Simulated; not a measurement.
# AsCaS4Zn, a composed functional: a self-consistent calculation at fixed positions

Program: an electronic-structure code (development build), plane waves with its own PAW datasets. The cell is a known structure type with other elements put in, at an estimated volume. It was generated, and needn't be a real material.

## Input

Lengths are in Å, energies in eV and positions fractional. Keys for the starting density, mixing and convergence are left out.

```yaml
crystal:
  lattice:
    - [0.0, 6.062754, 0.0]
    - [6.062754, 0.0, 0.0]
    - [3.031377, 3.031377, -4.709253]
  atoms:
    - { symbol: As, position: [0.75, 0.25, 0.5] }
    - { symbol: Ca, position: [0.5, 0.5, 0.0] }
    - { symbol: S, position: [0.412, 0.9223, 0.7304] }
    - { symbol: S, position: [0.0777, 0.1424, 0.2696] }
    - { symbol: S, position: [0.8576, 0.3473, 0.7304] }
    - { symbol: S, position: [0.6527, 0.588, 0.2696] }
    - { symbol: Zn, position: [0.0, 0.0, 0.0] }
kpoints:
  mp_grid: { grid: [4, 4, 4], shift: [0.0, 0.0, 0.5] }
magnetization:
  spin_polarized: false
scf:
  occupations: { method: fermi_dirac }
  lower_state_search: "off"
hamiltonian:
  pseudopotentials: { kind: paw }
  xc: { exchange: { rpw86: 0.9, b88: 0.1 }, correlation: lyp }
basis:
  ecutwfc: 420
```

## Result

- Free energy: -13737.8187 eV per cell, -1962.5455 eV per atom (its zero depends on the PAW datasets)
- Energy extrapolated to zero smearing: -13737.7637 eV per cell
- Valence electrons: 61
- k-points at the start of the run: 12
- Spin: not polarised

Electrons near each atom are the smooth valence density's integral over a sphere (radii in Å: As 1.40, Ca 1.40, S 1.32, Zn 1.40). The spheres may overlap, only waves up to 11 Å⁻¹ are summed, and the values aren't ionic charges.

| Atom | Electrons |
|---|---|
| As 1 | 14.72 |
| Ca 2 | 8.72 |
| S 3 | 5.50 |
| S 4 | 5.50 |
| S 5 | 5.50 |
| S 6 | 5.50 |
| Zn 7 | 11.11 |

Long-wave Fourier components of the smooth valence density, as its integral over the cell times exp(-iG·r), in electrons:

| h k l | d, Å | Re | Im |
|---|---|---|---|
| 0 1 0 | 5.098 | 2.90 | -15.3 |
| 0 1 1 | 5.098 | 2.90 | 15.3 |
| 1 0 0 | 5.098 | 2.90 | 15.3 |
| 1 0 1 | 5.098 | 2.90 | -15.3 |
| 0 0 1 | 4.709 | 3.10 | 0.00 |
| 1 1 1 | 4.287 | 4.34 | 0.00 |
| 1 -1 0 | 4.287 | 4.34 | 0.00 |
| 1 1 0 | 3.170 | 24.9 | -11.2 |
| 1 1 2 | 3.170 | 24.9 | 11.2 |
| 1 -1 1 | 3.170 | 24.9 | -11.2 |
| 1 -1 -1 | 3.170 | 24.9 | 11.2 |
| 0 2 1 | 3.031 | 14.2 | 0.00 |
| 2 0 1 | 3.031 | 14.2 | 0.00 |
| 0 1 2 | 2.788 | 2.45 | -8.27 |

This state isn't known to be the ground state.
